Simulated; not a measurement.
# RbCd3MgAs3, a composed functional: a self-consistent calculation at fixed positions

Program: an electronic-structure code (development build), plane waves with its own PAW datasets. The cell is a crystal's, with a point defect. It was generated, and needn't be a real material.

## Input

Lengths are in Å, energies in eV and positions fractional. Keys for the starting density, mixing and convergence are left out.

```yaml
crystal:
  lattice:
    - [4.4611, 0.032524, -0.000318]
    - [-2.202384, 3.885917, -0.019048]
    - [-2.222037, 1.223431, 12.234949]
  atoms:
    - { symbol: Rb, position: [0.515679, 0.518182, 0.508672] }
    - { symbol: Cd, position: [0.049876, 0.92687, 0.263856] }
    - { symbol: Cd, position: [0.93773, 0.095042, 0.745784] }
    - { symbol: Cd, position: [0.289015, 0.705341, 0.89884] }
    - { symbol: Mg, position: [0.659036, 0.266121, 0.097064] }
    - { symbol: As, position: [0.229697, 0.752562, 0.696046] }
    - { symbol: As, position: [0.735771, 0.197848, 0.298801] }
    - { symbol: As, position: [0.979032, 0.008166, 0.001909] }
kpoints:
  mp_grid: { grid: [5, 5, 2], shift: [0.0, 0.5, 0.5] }
magnetization:
  spin_polarized: false
scf:
  occupations: { method: fermi_dirac, width: 0.0193 }
  lower_state_search: "off"
hamiltonian:
  pseudopotentials: { kind: paw }
  xc:
    exchange: { pbe: { weight: 1.0, kappa: 0.759, mu: 0.19 } }
    correlation: lda
basis:
  ecutwfc: 420
```

## Result

- Free energy: -44713.2359 eV per cell, -5589.1545 eV per atom (its zero depends on the PAW datasets)
- Energy extrapolated to zero smearing: -44713.2359 eV per cell
- Valence electrons: 124
- k-points at the start of the run: 25
- Spin: not polarised

Electrons near each atom are the smooth valence density's integral over a sphere (radii in Å: Rb 1.40, Cd 1.40, Mg 1.40, As 1.40). The spheres may overlap, only waves up to 11 Å⁻¹ are summed, and the values aren't ionic charges.

| Atom | Electrons |
|---|---|
| Rb 1 | 7.48 |
| Cd 2 | 18.87 |
| Cd 3 | 18.81 |
| Cd 4 | 18.78 |
| Mg 5 | 8.93 |
| As 6 | 14.23 |
| As 7 | 14.28 |
| As 8 | 14.10 |

Long-wave Fourier components of the smooth valence density, as its integral over the cell times exp(-iG·r), in electrons:

| h k l | d, Å | Re | Im |
|---|---|---|---|
| 0 0 1 | 12.241 | 18.3 | 6.18 |
| 0 0 2 | 6.120 | -28.3 | 9.12 |
| 0 0 3 | 4.080 | 24.3 | 8.27 |
| 0 1 0 | 3.884 | 31.9 | 5.90 |
| 1 0 0 | 3.873 | 27.7 | -5.15 |
| 1 -1 -1 | 3.826 | 23.2 | 11.4 |
| 1 0 -1 | 3.816 | -15.3 | -6.87 |
| 0 1 1 | 3.809 | -9.14 | -3.50 |
| 1 -1 0 | 3.771 | -5.96 | 8.24 |
| 0 1 -1 | 3.604 | 28.6 | 10.1 |
| 1 0 1 | 3.581 | 31.4 | -3.13 |
| 1 -1 -2 | 3.543 | 20.7 | 5.07 |
| 1 0 -2 | 3.450 | -31.3 | -2.64 |
| 0 1 2 | 3.432 | -32.2 | 3.98 |

This state isn't known to be the ground state.
